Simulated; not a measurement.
# Tm2Ti2S2O5, PBE: a self-consistent calculation at fixed positions

Program: an electronic-structure code (development build), plane waves with its own PAW datasets. The cell is a known structure type with other elements put in, then strained and with its atoms displaced. It was generated, and needn't be a real material.

## Input

Lengths are in Å, energies in eV and positions fractional. Keys for the starting density, mixing and convergence are left out.

```yaml
crystal:
  lattice:
    - [-0.030051, 3.696572, -0.103165]
    - [3.754209, -0.030051, 0.034886]
    - [1.758277, 2.140225, -11.582231]
  atoms:
    - { symbol: Tm, position: [0.352662, 0.354573, 0.322193] }
    - { symbol: Tm, position: [0.658577, 0.660386, 0.677524] }
    - { symbol: Ti, position: [0.087902, 0.080944, 0.840726] }
    - { symbol: Ti, position: [0.948341, 0.949297, 0.149039] }
    - { symbol: S, position: [0.24395, 0.208345, 0.585507] }
    - { symbol: S, position: [0.824045, 0.800509, 0.406175] }
    - { symbol: O, position: [0.61436, 0.097372, 0.805511] }
    - { symbol: O, position: [0.098506, 0.60776, 0.813996] }
    - { symbol: O, position: [0.417438, 0.900826, 0.192677] }
    - { symbol: O, position: [0.882532, 0.403182, 0.206338] }
    - { symbol: O, position: [0.976859, 0.001755, 0.996965] }
kpoints:
  mp_grid: { grid: [5, 5, 2], shift: [0.0, 0.5, 0.0] }
magnetization:
  spin_polarized: false
scf:
  occupations: { method: fermi_dirac }
  lower_state_search: "off"
hamiltonian:
  pseudopotentials: { kind: paw }
  xc: pbe
basis:
  ecutwfc: 420
```

## Result

- Free energy: -35479.9566 eV per cell, -3225.4506 eV per atom (its zero depends on the PAW datasets)
- Energy extrapolated to zero smearing: -35479.5325 eV per cell
- Valence electrons: 112
- k-points at the start of the run: 26
- Spin: not polarised

Electrons near each atom are the smooth valence density's integral over a sphere (radii in Å: Tm 1.40, Ti 1.40, S 1.32, O 0.95). The spheres may overlap, only waves up to 11 Å⁻¹ are summed, and the values aren't ionic charges.

| Atom | Electrons |
|---|---|
| Tm 1 | 21.00 |
| Tm 2 | 20.90 |
| Ti 3 | 12.41 |
| Ti 4 | 12.11 |
| S 5 | 5.32 |
| S 6 | 5.34 |
| O 7 | 5.79 |
| O 8 | 5.78 |
| O 9 | 5.77 |
| O 10 | 5.78 |
| O 11 | 5.77 |

Long-wave Fourier components of the smooth valence density, as its integral over the cell times exp(-iG·r), in electrons:

| h k l | d, Å | Re | Im |
|---|---|---|---|
| 0 0 1 | 11.534 | -2.29 | 0.04 |
| 0 0 2 | 5.767 | -39.4 | 0.98 |
| 0 0 3 | 3.845 | 7.10 | 0.40 |
| 0 1 0 | 3.715 | 2.26 | -0.27 |
| 0 1 1 | 3.694 | 3.98 | 0.86 |
| 1 0 1 | 3.677 | 4.57 | 0.59 |
| 1 0 0 | 3.615 | 1.10 | 0.67 |
| 1 0 2 | 3.401 | 34.8 | 0.49 |
| 0 1 -1 | 3.397 | 36.4 | -1.74 |
| 0 1 2 | 3.350 | 34.1 | -1.93 |
| 1 0 -1 | 3.260 | 34.6 | -0.48 |
| 1 0 3 | 2.962 | -13.7 | 1.21 |
| 0 1 -2 | 2.937 | -9.44 | 2.31 |
| 0 1 3 | 2.887 | -14.0 | -1.21 |

This state isn't known to be the ground state.
